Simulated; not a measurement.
# Tb4Ge2O8, r2SCAN: a self-consistent calculation at fixed positions

Program: an electronic-structure code (development build), plane waves with its own PAW datasets. The cell is a known structure type with other elements put in, at an estimated volume. It was generated, and needn't be a real material.

## Input

Lengths are in Å, energies in eV and positions fractional. Keys for the starting density, mixing and convergence are left out.

```yaml
crystal:
  lattice:
    - [5.790623, 0.0, 0.0]
    - [0.0, 10.205671, 0.0]
    - [0.0, 0.0, 3.25076]
  atoms:
    - { symbol: Tb, position: [0.0622, 0.3222, 0.5] }
    - { symbol: Tb, position: [0.9378, 0.6778, 0.5] }
    - { symbol: Tb, position: [0.5622, 0.1778, 0.5] }
    - { symbol: Tb, position: [0.4378, 0.8222, 0.5] }
    - { symbol: Ge, position: [0.0, 0.0, 0.0] }
    - { symbol: Ge, position: [0.5, 0.5, 0.0] }
    - { symbol: O, position: [0.2295, 0.0433, 0.5] }
    - { symbol: O, position: [0.7705, 0.9567, 0.5] }
    - { symbol: O, position: [0.7295, 0.4567, 0.5] }
    - { symbol: O, position: [0.2705, 0.5433, 0.5] }
    - { symbol: O, position: [0.3722, 0.3141, 0.0] }
    - { symbol: O, position: [0.6278, 0.6859, 0.0] }
    - { symbol: O, position: [0.8722, 0.1859, 0.0] }
    - { symbol: O, position: [0.1278, 0.8141, 0.0] }
kpoints:
  mp_grid: { grid: [3, 2, 6], shift: [0.0, 0.5, 0.0] }
magnetization:
  spin_polarized: false
scf:
  occupations: { method: methfessel_paxton, width: 0.0643 }
hamiltonian:
  pseudopotentials: { kind: paw }
  xc: r2scan
basis:
  ecutwfc: 500
```

## Result

- Free energy: -52974.3864 eV per cell, -3783.8847 eV per atom (its zero depends on the PAW datasets)
- Energy extrapolated to zero smearing: -52974.3870 eV per cell
- Valence electrons: 152
- k-points at the start of the run: 8
- Spin: not polarised

Electrons near each atom are the smooth valence density's integral over a sphere (radii in Å: Tb 1.40, Ge 1.40, O 0.95). The spheres may overlap, only waves up to 11 Å⁻¹ are summed, and the values aren't ionic charges.

| Atom | Electrons |
|---|---|
| Tb 1 | 16.89 |
| Tb 2 | 16.89 |
| Tb 3 | 16.89 |
| Tb 4 | 16.89 |
| Ge 5 | 13.09 |
| Ge 6 | 13.09 |
| O 7 | 5.65 |
| O 8 | 5.65 |
| O 9 | 5.65 |
| O 10 | 5.65 |
| O 11 | 5.74 |
| O 12 | 5.74 |
| O 13 | 5.74 |
| O 14 | 5.74 |

Long-wave Fourier components of the smooth valence density, as its integral over the cell times exp(-iG·r), in electrons:

| h k l | d, Å | Re | Im |
|---|---|---|---|
| 0 2 0 | 5.103 | -10.8 | 0.00 |
| 1 1 0 | 5.036 | 7.44 | 0.00 |
| 1 -1 0 | 5.036 | 7.44 | 0.00 |
| 1 2 0 | 3.828 | 16.5 | 0.00 |
| 1 -2 0 | 3.828 | -16.5 | 0.00 |
| 0 0 1 | 3.251 | -29.5 | 0.00 |
| 1 3 0 | 2.933 | 50.2 | 0.00 |
| 1 -3 0 | 2.933 | 50.2 | 0.00 |
| 2 0 0 | 2.895 | 33.0 | 0.00 |
| 2 1 0 | 2.785 | -13.2 | 0.00 |
| 2 -1 0 | 2.785 | 13.2 | 0.00 |
| 0 2 1 | 2.742 | 18.4 | 0.00 |
| 0 2 -1 | 2.742 | 18.4 | 0.00 |
| 1 1 1 | 2.731 | 38.3 | 0.00 |

This state isn't known to be the ground state.
